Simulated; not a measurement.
# C2Cu2Hg2S6, LDA: a self-consistent calculation at fixed positions

Program: an electronic-structure code (development build), plane waves with its own PAW datasets. The cell is a known structure type with other elements put in, at an estimated volume. It was generated, and needn't be a real material.

## Input

Lengths are in Å, energies in eV and positions fractional. Keys for the starting density, mixing and convergence are left out.

```yaml
crystal:
  lattice:
    - [3.594899, 0.0, 0.0]
    - [1.79745, -6.874415, 0.0]
    - [0.0, 0.0, -9.252032]
  atoms:
    - { symbol: C, position: [0.74072, 0.51856, 0.75] }
    - { symbol: C, position: [0.25928, 0.48144, 0.25] }
    - { symbol: Cu, position: [0.46559, 0.06882, 0.75] }
    - { symbol: Cu, position: [0.53441, 0.93118, 0.25] }
    - { symbol: Hg, position: [0.0, 0.0, 0.0] }
    - { symbol: Hg, position: [0.0, 0.0, 0.5] }
    - { symbol: S, position: [0.0545, 0.891, 0.75] }
    - { symbol: S, position: [0.9455, 0.109, 0.25] }
    - { symbol: S, position: [0.3845, 0.231, 0.9432] }
    - { symbol: S, position: [0.6155, 0.769, 0.4432] }
    - { symbol: S, position: [0.6155, 0.769, 0.0568] }
    - { symbol: S, position: [0.3845, 0.231, 0.5568] }
kpoints:
  mp_grid: { grid: [5, 3, 2], shift: [0.5, 0.5, 0.0] }
magnetization:
  spin_polarized: false
scf:
  occupations: { method: fermi_dirac }
  lower_state_search: "off"
hamiltonian:
  pseudopotentials: { kind: paw }
  xc: lda
basis:
  ecutwfc: 420
```

## Result

- Free energy: -45839.9616 eV per cell, -3819.9968 eV per atom (its zero depends on the PAW datasets)
- Energy extrapolated to zero smearing: -45839.7810 eV per cell
- Valence electrons: 122
- k-points at the start of the run: 16
- Spin: not polarised

Electrons near each atom are the smooth valence density's integral over a sphere (radii in Å: C 1.06, Cu 1.40, Hg 1.40, S 1.32). The spheres may overlap, only waves up to 11 Å⁻¹ are summed, and the values aren't ionic charges.

| Atom | Electrons |
|---|---|
| C 1 | 2.78 |
| C 2 | 2.78 |
| Cu 3 | 19.52 |
| Cu 4 | 19.52 |
| Hg 5 | 19.01 |
| Hg 6 | 19.01 |
| S 7 | 5.53 |
| S 8 | 5.53 |
| S 9 | 5.36 |
| S 10 | 5.36 |
| S 11 | 5.36 |
| S 12 | 5.36 |

Long-wave Fourier components of the smooth valence density, as its integral over the cell times exp(-iG·r), in electrons:

| h k l | d, Å | Re | Im |
|---|---|---|---|
| 0 1 0 | 6.874 | 71.7 | 0.00 |
| 0 1 1 | 5.518 | 14.3 | 0.00 |
| 0 1 -1 | 5.518 | -14.3 | 0.00 |
| 0 0 2 | 4.626 | -3.14 | 0.00 |
| 0 1 2 | 3.838 | 1.36 | 0.00 |
| 0 1 -2 | 3.838 | 1.36 | 0.00 |
| 1 1 0 | 3.478 | -6.33 | 0.00 |
| 1 0 0 | 3.478 | -6.33 | 0.00 |
| 0 2 0 | 3.437 | 41.1 | 0.00 |
| 1 1 1 | 3.256 | -6.66 | 0.00 |
| 1 1 -1 | 3.256 | 6.66 | 0.00 |
| 1 0 1 | 3.256 | 6.66 | 0.00 |
| 1 0 -1 | 3.256 | -6.66 | 0.00 |
| 0 2 1 | 3.222 | 19.2 | 0.00 |

This state isn't known to be the ground state.
